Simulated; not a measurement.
# NaI6YCs2, a composed functional: a self-consistent calculation at fixed positions

Program: an electronic-structure code (development build), plane waves with its own PAW datasets. The cell is a known structure type with other elements put in, then strained and with its atoms displaced. It was generated, and needn't be a real material.

## Input

Lengths are in Å, energies in eV and positions fractional. Keys for the starting density, mixing and convergence are left out.

```yaml
crystal:
  lattice:
    - [-0.065995, 5.849676, 5.859931]
    - [5.872857, -0.023303, 5.817239]
    - [5.851872, 5.785999, -0.002318]
  atoms:
    - { symbol: Na, position: [0.496441, 0.493058, 0.510516] }
    - { symbol: I, position: [0.777123, 0.242572, 0.239758] }
    - { symbol: I, position: [0.229737, 0.758272, 0.249206] }
    - { symbol: I, position: [0.24005, 0.74674, 0.766766] }
    - { symbol: I, position: [0.757386, 0.249582, 0.753914] }
    - { symbol: I, position: [0.247283, 0.23671, 0.749134] }
    - { symbol: I, position: [0.749155, 0.757522, 0.239724] }
    - { symbol: "Y", position: [0.999434, 0.99663, 0.008037] }
    - { symbol: Cs, position: [0.260372, 0.222921, 0.259963] }
    - { symbol: Cs, position: [0.758034, 0.74618, 0.744012] }
kpoints:
  mp_grid: { grid: [3, 3, 3], shift: [0.0, 0.5, 0.5] }
magnetization:
  spin_polarized: false
scf:
  occupations: { method: fermi_dirac }
  lower_state_search: "off"
hamiltonian:
  pseudopotentials: { kind: paw }
  xc: { exchange: { slater: 0.6, pbe: 0.4 }, correlation: vwn5 }
basis:
  ecutwfc: 420
```

## Result

- Free energy: -61154.1174 eV per cell, -6115.4117 eV per atom (its zero depends on the PAW datasets)
- Energy extrapolated to zero smearing: -61154.1174 eV per cell
- Valence electrons: 140
- k-points at the start of the run: 14
- Spin: not polarised

Electrons near each atom are the smooth valence density's integral over a sphere (radii in Å: Na 1.40, I 1.40, Y 1.40, Cs 1.40). The spheres may overlap, only waves up to 11 Å⁻¹ are summed, and the values aren't ionic charges.

| Atom | Electrons |
|---|---|
| Na 1 | 8.31 |
| I 2 | 15.20 |
| I 3 | 15.22 |
| I 4 | 15.19 |
| I 5 | 15.20 |
| I 6 | 15.20 |
| I 7 | 15.20 |
| Y 8 | 9.03 |
| Cs 9 | 6.67 |
| Cs 10 | 6.66 |

Long-wave Fourier components of the smooth valence density, as its integral over the cell times exp(-iG·r), in electrons:

| h k l | d, Å | Re | Im |
|---|---|---|---|
| 1 0 0 | 6.827 | 7.15 | -0.22 |
| 0 1 0 | 6.761 | 5.11 | -0.05 |
| 0 0 1 | 6.728 | 4.10 | 0.10 |
| 1 1 1 | 6.725 | 3.60 | -0.08 |
| 0 1 1 | 5.895 | 33.2 | -1.37 |
| 1 1 0 | 5.840 | 32.9 | -0.75 |
| 1 0 1 | 5.829 | 33.0 | -1.58 |
| 1 -1 0 | 4.176 | -1.06 | -1.41 |
| 1 0 -1 | 4.164 | -1.01 | 3.33 |
| 2 1 1 | 4.140 | -1.33 | -5.77 |
| 1 2 1 | 4.133 | -1.36 | -0.90 |
| 1 1 2 | 4.114 | -1.42 | 3.25 |
| 0 1 -1 | 4.111 | -1.61 | 4.54 |
| 1 -1 -1 | 3.572 | -3.93 | 0.40 |

This state isn't known to be the ground state.
